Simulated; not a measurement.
# CoCa7S8, PBE +U: a self-consistent calculation at fixed positions

Program: an electronic-structure code (development build), plane waves with its own PAW datasets. The cell is a crystal's, with a point defect. It was generated, and needn't be a real material.

## Input

Lengths are in Å, energies in eV and positions fractional. Keys for the starting density, mixing and convergence are left out.

```yaml
crystal:
  lattice:
    - [0.0, 5.67892885, 5.67892885]
    - [5.67892885, 0.0, 5.67892885]
    - [5.67892885, 5.67892885, 0.0]
  atoms:
    - { symbol: Co, position: [0.0, 0.0, 0.0], spin: 4.0 }
    - { symbol: Ca, position: [0.0, 0.0, 0.5] }
    - { symbol: Ca, position: [0.0, 0.5, 0.0] }
    - { symbol: Ca, position: [0.0, 0.5, 0.5] }
    - { symbol: Ca, position: [0.5, 0.0, 0.0] }
    - { symbol: Ca, position: [0.5, 0.0, 0.5] }
    - { symbol: Ca, position: [0.5, 0.5, 0.0] }
    - { symbol: Ca, position: [0.5, 0.5, 0.5] }
    - { symbol: S, position: [0.25, 0.25, 0.25] }
    - { symbol: S, position: [0.254291456, 0.254291456, 0.745708544] }
    - { symbol: S, position: [0.254291456, 0.745708544, 0.254291456] }
    - { symbol: S, position: [0.254291456, 0.745708544, 0.745708544] }
    - { symbol: S, position: [0.745708544, 0.254291456, 0.254291456] }
    - { symbol: S, position: [0.745708544, 0.254291456, 0.745708544] }
    - { symbol: S, position: [0.745708544, 0.745708544, 0.254291456] }
    - { symbol: S, position: [0.75, 0.75, 0.75] }
kpoints:
  mp_grid: { grid: [3, 3, 3], shift: [0.0, 0.0, 0.0] }
magnetization:
  spin_polarized: true
scf:
  occupations: { method: fermi_dirac, width: 0.0841 }
hamiltonian:
  pseudopotentials: { kind: paw }
  xc: pbe
  hubbard:
    projectors: all-electron-ortho-atomic
    sites: [{ species: Co, l: d, u_eff: 5.53 }]
basis:
  ecutwfc: 420
total_charge: 1
```

## Result

- Free energy: -25094.3375 eV per cell, -1568.3961 eV per atom (its zero depends on the PAW datasets)
- Energy extrapolated to zero smearing: -25094.2676 eV per cell
- Valence electrons: 134
- k-points at the start of the run: 14 (the crystal's symmetry wasn't imposed)
- Spin: collinear
- Total spin moment of the cell: about 2.8 μB

Electrons near each atom are the smooth valence density's integral over a sphere (radii in Å: Co 1.39, Ca 1.40, S 1.32). The spheres may overlap, only waves up to 11 Å⁻¹ are summed, and the values aren't ionic charges. The spin moments are the program's own, from other spheres that don't overlap.

| Atom | Electrons | Spin moment, μB |
|---|---|---|
| Co 1 | 15.48 | 2.81 |
| Ca 2 | 8.43 | 0.00 |
| Ca 3 | 8.43 | 0.00 |
| Ca 4 | 8.43 | 0.00 |
| Ca 5 | 8.43 | 0.00 |
| Ca 6 | 8.43 | 0.00 |
| Ca 7 | 8.43 | 0.00 |
| Ca 8 | 8.47 | 0.01 |
| S 9 | 5.36 | -0.01 |
| S 10 | 5.31 | -0.02 |
| S 11 | 5.31 | -0.02 |
| S 12 | 5.31 | -0.02 |
| S 13 | 5.31 | -0.02 |
| S 14 | 5.31 | -0.02 |
| S 15 | 5.31 | -0.02 |
| S 16 | 5.36 | -0.01 |

Eigenvalues of the Hubbard occupation matrices (spin up; spin down):

- Co 1 3d: 1.00 1.00 1.00 1.00 1.00; 0.02 0.09 0.09 1.00 1.00

Long-wave Fourier components of the smooth valence density, as its integral over the cell times exp(-iG·r), in electrons:

| h k l | d, Å | Re | Im |
|---|---|---|---|
| 0 0 1 | 6.558 | 6.25 | 0.00 |
| 0 1 0 | 6.558 | 6.26 | 0.00 |
| 1 0 0 | 6.558 | 6.25 | 0.00 |
| 1 1 1 | 6.558 | 6.25 | 0.00 |
| 0 1 1 | 5.679 | 7.07 | 0.00 |
| 1 0 1 | 5.679 | 7.07 | 0.00 |
| 1 1 0 | 5.679 | 7.07 | 0.00 |
| 0 1 -1 | 4.016 | 7.04 | 0.00 |
| 1 0 -1 | 4.016 | 7.02 | 0.00 |
| 1 1 2 | 4.016 | 7.02 | 0.00 |
| 1 2 1 | 4.016 | 7.04 | 0.00 |
| 1 -1 0 | 4.016 | 7.04 | 0.00 |
| 2 1 1 | 4.016 | 7.02 | 0.00 |
| 0 1 2 | 3.425 | 7.04 | 0.00 |

This state isn't known to be the ground state.
